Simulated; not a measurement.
# Pd3B2Ce, a composed functional: a self-consistent calculation at fixed positions

Program: an electronic-structure code (development build), plane waves with its own PAW datasets. The cell is a known structure type with other elements put in, then strained and with its atoms displaced. It was generated, and needn't be a real material.

## Input

Lengths are in Å, energies in eV and positions fractional. Keys for the starting density, mixing and convergence are left out.

```yaml
crystal:
  lattice:
    - [5.84001, -0.051245, 0.253759]
    - [-2.964385, 4.773384, -0.18122]
    - [0.142884, -0.035331, 3.224704]
  atoms:
    - { symbol: Pd, position: [0.004977, 0.517804, 0.494482] }
    - { symbol: Pd, position: [0.487283, 0.007494, 0.512549] }
    - { symbol: Pd, position: [0.507607, 0.492939, 0.516224] }
    - { symbol: B, position: [0.316381, 0.654769, 0.978247] }
    - { symbol: B, position: [0.651329, 0.32794, 0.017468] }
    - { symbol: Ce, position: [0.991705, 0.002025, 0.990104] }
kpoints:
  mp_grid: { grid: [4, 4, 6], shift: [0.5, 0.5, 0.5] }
magnetization:
  spin_polarized: false
scf:
  occupations: { method: cold, width: 0.0222 }
  lower_state_search: "off"
hamiltonian:
  pseudopotentials: { kind: paw }
  xc: { exchange: { rpbe: 0.34, rpw86: 0.66 }, correlation: pbe }
basis:
  ecutwfc: 420
```

## Result

- Free energy: -27949.5691 eV per cell, -4658.2615 eV per atom (its zero depends on the PAW datasets)
- Energy extrapolated to zero smearing: -27949.5691 eV per cell
- Valence electrons: 72
- k-points at the start of the run: 48
- Spin: not polarised

Electrons near each atom are the smooth valence density's integral over a sphere (radii in Å: Pd 1.40, B 1.15, Ce 1.40). The spheres may overlap, only waves up to 11 Å⁻¹ are summed, and the values aren't ionic charges.

| Atom | Electrons |
|---|---|
| Pd 1 | 17.50 |
| Pd 2 | 17.55 |
| Pd 3 | 17.53 |
| B 4 | 2.70 |
| B 5 | 2.78 |
| Ce 6 | 9.37 |

Long-wave Fourier components of the smooth valence density, as its integral over the cell times exp(-iG·r), in electrons:

| h k l | d, Å | Re | Im |
|---|---|---|---|
| 1 -1 0 | 5.000 | -9.10 | -4.13 |
| 1 0 0 | 4.927 | -9.17 | -0.78 |
| 0 1 0 | 4.746 | -9.22 | 0.08 |
| 0 0 1 | 3.215 | -28.6 | 2.16 |
| 2 -1 0 | 2.911 | -4.71 | 4.25 |
| 1 -1 1 | 2.817 | 13.6 | 4.37 |
| 1 -2 0 | 2.800 | -4.61 | 1.97 |
| 1 0 1 | 2.773 | 13.7 | -1.33 |
| 1 1 0 | 2.761 | -4.61 | 1.70 |
| 0 1 -1 | 2.688 | 13.1 | -0.66 |
| 0 1 1 | 2.636 | 12.5 | -0.01 |
| 1 0 -1 | 2.618 | 12.3 | 2.74 |
| 1 -1 -1 | 2.604 | 12.6 | 2.45 |
| 2 -2 0 | 2.500 | 31.0 | 2.54 |

This state isn't known to be the ground state.
